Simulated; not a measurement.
# Pb4S4Br4Cu4, r2SCAN: a self-consistent calculation at fixed positions

Program: an electronic-structure code (development build), plane waves with its own PAW datasets. The cell is a known structure type with other elements put in, then strained and with its atoms displaced. It was generated, and needn't be a real material.

## Input

Lengths are in Å, energies in eV and positions fractional. Keys for the starting density, mixing and convergence are left out.

```yaml
crystal:
  lattice:
    - [10.322661, 0.016657, -0.009121]
    - [0.014919, 9.155232, 0.076764]
    - [-0.003785, 0.035573, 4.316007]
  atoms:
    - { symbol: Pb, position: [0.26334, 0.727829, 0.467358] }
    - { symbol: Pb, position: [0.755936, 0.283115, 0.512427] }
    - { symbol: S, position: [0.018003, 0.741471, 0.442445] }
    - { symbol: S, position: [0.020102, 0.270487, 0.4492] }
    - { symbol: S, position: [0.513901, 0.266214, 0.5349] }
    - { symbol: S, position: [0.480455, 0.730207, 0.466801] }
    - { symbol: Pb, position: [0.51543, 0.520296, 0.528876] }
    - { symbol: Pb, position: [0.016627, 0.517131, 0.530162] }
    - { symbol: Br, position: [0.270477, 0.016762, 0.025081] }
    - { symbol: Br, position: [0.741002, 0.938877, 0.04452] }
    - { symbol: Br, position: [0.240032, 0.497634, 0.994433] }
    - { symbol: Br, position: [0.759861, 0.526935, 0.081818] }
    - { symbol: Cu, position: [0.068926, 0.298423, 0.941788] }
    - { symbol: Cu, position: [0.920925, 0.682301, 0.029182] }
    - { symbol: Cu, position: [0.579922, 0.702592, 0.042001] }
    - { symbol: Cu, position: [0.434669, 0.291986, 0.000431] }
kpoints:
  mp_grid: { grid: [2, 2, 4], shift: [0.0, 0.0, 0.5] }
magnetization:
  spin_polarized: false
scf:
  occupations: { method: fermi_dirac }
  lower_state_search: "off"
hamiltonian:
  pseudopotentials: { kind: paw }
  xc: r2scan
basis:
  ecutwfc: 500
```

## Result

- Free energy: -88993.2407 eV per cell, -5562.0775 eV per atom (its zero depends on the PAW datasets)
- Energy extrapolated to zero smearing: -88993.1395 eV per cell
- Valence electrons: 184
- k-points at the start of the run: 8
- Spin: not polarised

Electrons near each atom are the smooth valence density's integral over a sphere (radii in Å: Pb 1.40, S 1.32, Br 1.40, Cu 1.40). The spheres may overlap, only waves up to 11 Å⁻¹ are summed, and the values aren't ionic charges.

| Atom | Electrons |
|---|---|
| Pb 1 | 12.25 |
| Pb 2 | 11.98 |
| S 3 | 5.86 |
| S 4 | 5.59 |
| S 5 | 5.58 |
| S 6 | 6.26 |
| Pb 7 | 12.74 |
| Pb 8 | 12.58 |
| Br 9 | 6.01 |
| Br 10 | 6.01 |
| Br 11 | 6.18 |
| Br 12 | 6.32 |
| Cu 13 | 18.61 |
| Cu 14 | 18.80 |
| Cu 15 | 18.60 |
| Cu 16 | 18.38 |

Long-wave Fourier components of the smooth valence density, as its integral over the cell times exp(-iG·r), in electrons:

| h k l | d, Å | Re | Im |
|---|---|---|---|
| 1 0 0 | 10.323 | -1.12 | 1.02 |
| 0 1 0 | 9.154 | -55.4 | 4.92 |
| 1 1 0 | 6.860 | -13.5 | -4.74 |
| 1 -1 0 | 6.838 | 5.35 | -0.97 |
| 2 0 0 | 5.161 | 38.2 | -3.49 |
| 0 2 0 | 4.577 | -50.9 | -6.05 |
| 2 1 0 | 4.502 | -32.2 | -0.63 |
| 2 -1 0 | 4.490 | -28.8 | 7.70 |
| 0 0 1 | 4.316 | 26.7 | -5.69 |
| 1 2 0 | 4.189 | 11.5 | -0.74 |
| 1 -2 0 | 4.179 | -4.81 | 0.15 |
| 1 0 -1 | 3.984 | -5.84 | -1.63 |
| 1 0 1 | 3.979 | 5.01 | 6.63 |
| 0 1 1 | 3.929 | 20.3 | -3.48 |

This state isn't known to be the ground state.
